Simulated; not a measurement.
# Pd3Sn, r2SCANh: a self-consistent calculation at fixed positions

Program: an electronic-structure code (development build), plane waves with its own PAW datasets. The cell matches entry 1522849 of the Crystallography Open Database, at 1.037 times its volume per atom.

## Input

Lengths are in Å, energies in eV and positions fractional. Keys for the starting density, mixing and convergence are left out.

```yaml
crystal:
  lattice:
    - [4.119831, 0.0, 0.0]
    - [0.0, 4.119831, 0.0]
    - [0.0, 0.0, 3.765546]
  atoms:
    - { symbol: Pd, position: [0.0, 0.5, 0.5] }
    - { symbol: Pd, position: [0.5, 0.0, 0.5] }
    - { symbol: Sn, position: [0.0, 0.0, 0.0] }
    - { symbol: Pd, position: [0.5, 0.5, 0.0] }
kpoints:
  mp_grid: { grid: [3, 3, 4], shift: [0, 0, 0] }
magnetization:
  spin_polarized: false
scf:
  occupations: { method: fermi_dirac }
hamiltonian:
  pseudopotentials: { kind: paw }
  xc: r2scanh
basis:
  ecutwfc: 500
```

## Result

The hybrid ran on the mesh above. Its free energy and density were then corrected to a 5×5×5 mesh, by adding the change that an r2SCAN run showed between the two meshes.

- Free energy: -26996.4573 eV per cell, -6749.1143 eV per atom (its zero depends on the PAW datasets)
- Valence electrons: 68
- k-points at the start of the run: 9
- Spin: not polarised

Electrons near each atom are the smooth valence density's integral over a sphere (radii in Å: Pd 1.40, Sn 1.40). The spheres may overlap, only waves up to 11 Å⁻¹ are summed, and the values aren't ionic charges.

| Atom | Electrons |
|---|---|
| Pd 1 | 17.43 |
| Pd 2 | 17.43 |
| Sn 3 | 12.30 |
| Pd 4 | 17.40 |

Long-wave Fourier components of the smooth valence density, as the integral over the cell of the density times exp(-iG·r), in electrons:

| h k l | d, Å | Re | Im |
|---|---|---|---|
| 0 1 0 | 4.120 | -4.09 | 0.00 |
| 1 0 0 | 4.120 | -4.09 | 0.00 |
| 0 0 1 | 3.765 | -3.98 | 0.00 |
| 1 1 0 | 2.913 | -3.50 | 0.00 |
| 1 -1 0 | 2.913 | -3.50 | 0.00 |
| 0 1 1 | 2.780 | -3.38 | 0.00 |
| 0 1 -1 | 2.780 | -3.38 | 0.00 |
| 1 0 1 | 2.780 | -3.38 | 0.00 |
| 1 0 -1 | 2.780 | -3.38 | 0.00 |
| 1 1 1 | 2.304 | 33.2 | 0.00 |
| 1 1 -1 | 2.304 | 33.2 | 0.00 |
| 1 -1 1 | 2.304 | 33.2 | 0.00 |
| 1 -1 -1 | 2.304 | 33.2 | 0.00 |
| 0 2 0 | 2.060 | 28.7 | 0.00 |

This state isn't known to be the ground state.
